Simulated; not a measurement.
# Ag2S4Fe, PBE +U: a self-consistent calculation at fixed positions

Program: an electronic-structure code (development build), plane waves with its own PAW datasets. The cell is a crystal's, with a point defect. It was generated, and needn't be a real material.

## Input

Lengths are in Å, energies in eV and positions fractional. Keys for the starting density, mixing and convergence are left out.

```yaml
crystal:
  lattice:
    - [-0.008433, 5.714575, 0.000732]
    - [5.712745, -0.008433, 0.008266]
    - [2.844635, 2.852405, -5.203899]
  atoms:
    - { symbol: Ag, position: [0.018356, 0.955743, 0.044421] }
    - { symbol: Ag, position: [0.774763, 0.24682, 0.498504] }
    - { symbol: S, position: [0.318565, 0.392153, 0.763107] }
    - { symbol: S, position: [0.569149, 0.154633, 0.248531] }
    - { symbol: S, position: [0.907365, 0.842295, 0.735234] }
    - { symbol: S, position: [0.093672, 0.575759, 0.290176] }
    - { symbol: Fe, position: [0.504557, 0.539447, 0.961421], spin: 4.0 }
kpoints:
  mp_grid: { grid: [4, 4, 4], shift: [0.0, 0.0, 0.0] }
magnetization:
  spin_polarized: true
scf:
  occupations: { method: fermi_dirac }
  lower_state_search: "off"
hamiltonian:
  pseudopotentials: { kind: paw }
  xc: pbe
  hubbard:
    projectors: all-electron-ortho-atomic
    sites: [{ species: Fe, l: d, u_eff: 1.71 }]
basis:
  ecutwfc: 420
```

## Result

- Free energy: -23266.7102 eV per cell, -3323.8157 eV per atom (its zero depends on the PAW datasets)
- Energy extrapolated to zero smearing: -23266.6143 eV per cell
- Valence electrons: 78
- k-points at the start of the run: 36
- Spin: collinear
- Total spin moment of the cell: about 2.7 μB

Electrons near each atom are the smooth valence density's integral over a sphere (radii in Å: Ag 1.40, S 1.32, Fe 1.40). The spheres may overlap, only waves up to 11 Å⁻¹ are summed, and the values aren't ionic charges. The spin moments are the program's own, from other spheres that don't overlap.

| Atom | Electrons | Spin moment, μB |
|---|---|---|
| Ag 1 | 18.09 | -0.10 |
| Ag 2 | 18.25 | -0.12 |
| S 3 | 5.15 | -0.10 |
| S 4 | 5.09 | -0.13 |
| S 5 | 5.17 | -0.10 |
| S 6 | 5.57 | -0.12 |
| Fe 7 | 15.23 | 3.33 |

Eigenvalues of the Hubbard occupation matrices (spin up; spin down):

- Fe 7 3d: 0.95 0.96 0.98 0.99 0.99; 0.15 0.19 0.31 0.37 0.40

Long-wave Fourier components of the smooth valence density, as its integral over the cell times exp(-iG·r), in electrons:

| h k l | d, Å | Re | Im |
|---|---|---|---|
| 0 0 1 | 5.208 | 11.8 | -1.21 |
| 0 1 0 | 5.015 | -0.05 | -9.01 |
| 1 0 0 | 5.011 | 6.26 | 12.2 |
| 1 0 1 | 5.010 | -1.31 | -22.6 |
| 0 1 1 | 5.003 | -0.28 | 15.2 |
| 1 -1 0 | 4.046 | 11.5 | -1.69 |
| 1 1 1 | 4.034 | 12.7 | 0.35 |
| 1 -1 1 | 3.198 | 33.0 | 5.30 |
| 1 1 0 | 3.193 | 34.6 | 8.09 |
| 1 -1 -1 | 3.192 | 39.5 | -14.5 |
| 1 1 2 | 3.186 | 37.7 | -15.4 |
| 0 1 -1 | 2.971 | 2.42 | 23.5 |
| 1 0 -1 | 2.968 | -1.93 | -8.48 |
| 1 0 2 | 2.967 | 2.13 | 1.13 |

This state isn't known to be the ground state.
